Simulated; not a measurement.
# Tb2Li2F8, PBE: a self-consistent calculation at fixed positions

Program: an electronic-structure code (development build), plane waves with its own PAW datasets. The cell is a known structure type with other elements put in, then strained and with its atoms displaced. It was generated, and needn't be a real material.

## Input

Lengths are in Å, energies in eV and positions fractional. Keys for the starting density, mixing and convergence are left out.

```yaml
crystal:
  lattice:
    - [3.883151, -0.050438, 0.004507]
    - [2.03021, -6.897814, -0.2556]
    - [-0.006361, -0.207085, -5.408898]
  atoms:
    - { symbol: Tb, position: [0.857662, 0.322869, 0.49085] }
    - { symbol: Tb, position: [0.147294, 0.729584, 0.964806] }
    - { symbol: Li, position: [0.418613, 0.171175, 0.028521] }
    - { symbol: Li, position: [0.5355, 0.836528, 0.480179] }
    - { symbol: F, position: [0.290343, 0.389061, 0.232914] }
    - { symbol: F, position: [0.684985, 0.583665, 0.69789] }
    - { symbol: F, position: [0.370038, 0.345649, 0.714518] }
    - { symbol: F, position: [0.675472, 0.656488, 0.250449] }
    - { symbol: F, position: [0.47852, 0.059088, 0.316439] }
    - { symbol: F, position: [0.572274, 0.95974, 0.805516] }
    - { symbol: F, position: [0.908717, 0.17087, 0.997628] }
    - { symbol: F, position: [0.128881, 0.845551, 0.492577] }
kpoints:
  mp_grid: { grid: [5, 3, 4], shift: [0.5, 0.0, 0.5] }
magnetization:
  spin_polarized: false
scf:
  occupations: { method: fermi_dirac }
  lower_state_search: "off"
hamiltonian:
  pseudopotentials: { kind: paw }
  xc: pbe
basis:
  ecutwfc: 420
```

## Result

- Free energy: -26769.4130 eV per cell, -2230.7844 eV per atom (its zero depends on the PAW datasets)
- Energy extrapolated to zero smearing: -26768.5679 eV per cell
- Valence electrons: 100
- k-points at the start of the run: 30
- Spin: not polarised

Electrons near each atom are the smooth valence density's integral over a sphere (radii in Å: Tb 1.40, Li 1.40, F 0.96). The spheres may overlap, only waves up to 11 Å⁻¹ are summed, and the values aren't ionic charges.

| Atom | Electrons |
|---|---|
| Tb 1 | 16.61 |
| Tb 2 | 16.46 |
| Li 3 | 4.75 |
| Li 4 | 5.85 |
| F 5 | 6.71 |
| F 6 | 6.72 |
| F 7 | 6.72 |
| F 8 | 6.71 |
| F 9 | 6.73 |
| F 10 | 6.68 |
| F 11 | 6.67 |
| F 12 | 6.71 |

Long-wave Fourier components of the smooth valence density, as its integral over the cell times exp(-iG·r), in electrons:

| h k l | d, Å | Re | Im |
|---|---|---|---|
| 0 1 0 | 6.856 | -5.46 | -0.55 |
| 0 0 1 | 5.397 | -3.73 | 1.23 |
| 0 1 1 | 4.406 | 1.66 | 12.6 |
| 0 1 -1 | 4.093 | 9.29 | 13.0 |
| 1 1 0 | 3.761 | 3.73 | -2.34 |
| 1 0 0 | 3.710 | -0.67 | 0.61 |
| 0 2 0 | 3.428 | -18.2 | 7.09 |
| 1 1 1 | 3.111 | 0.84 | 23.6 |
| 1 0 -1 | 3.092 | 4.66 | -12.7 |
| 1 1 -1 | 3.061 | 4.98 | 13.3 |
| 1 0 1 | 3.024 | 0.50 | -12.5 |
| 0 2 1 | 2.998 | -10.2 | -20.8 |
| 1 2 0 | 2.998 | -8.81 | 10.3 |
| 1 -1 0 | 2.922 | -12.4 | -3.78 |

This state isn't known to be the ground state.
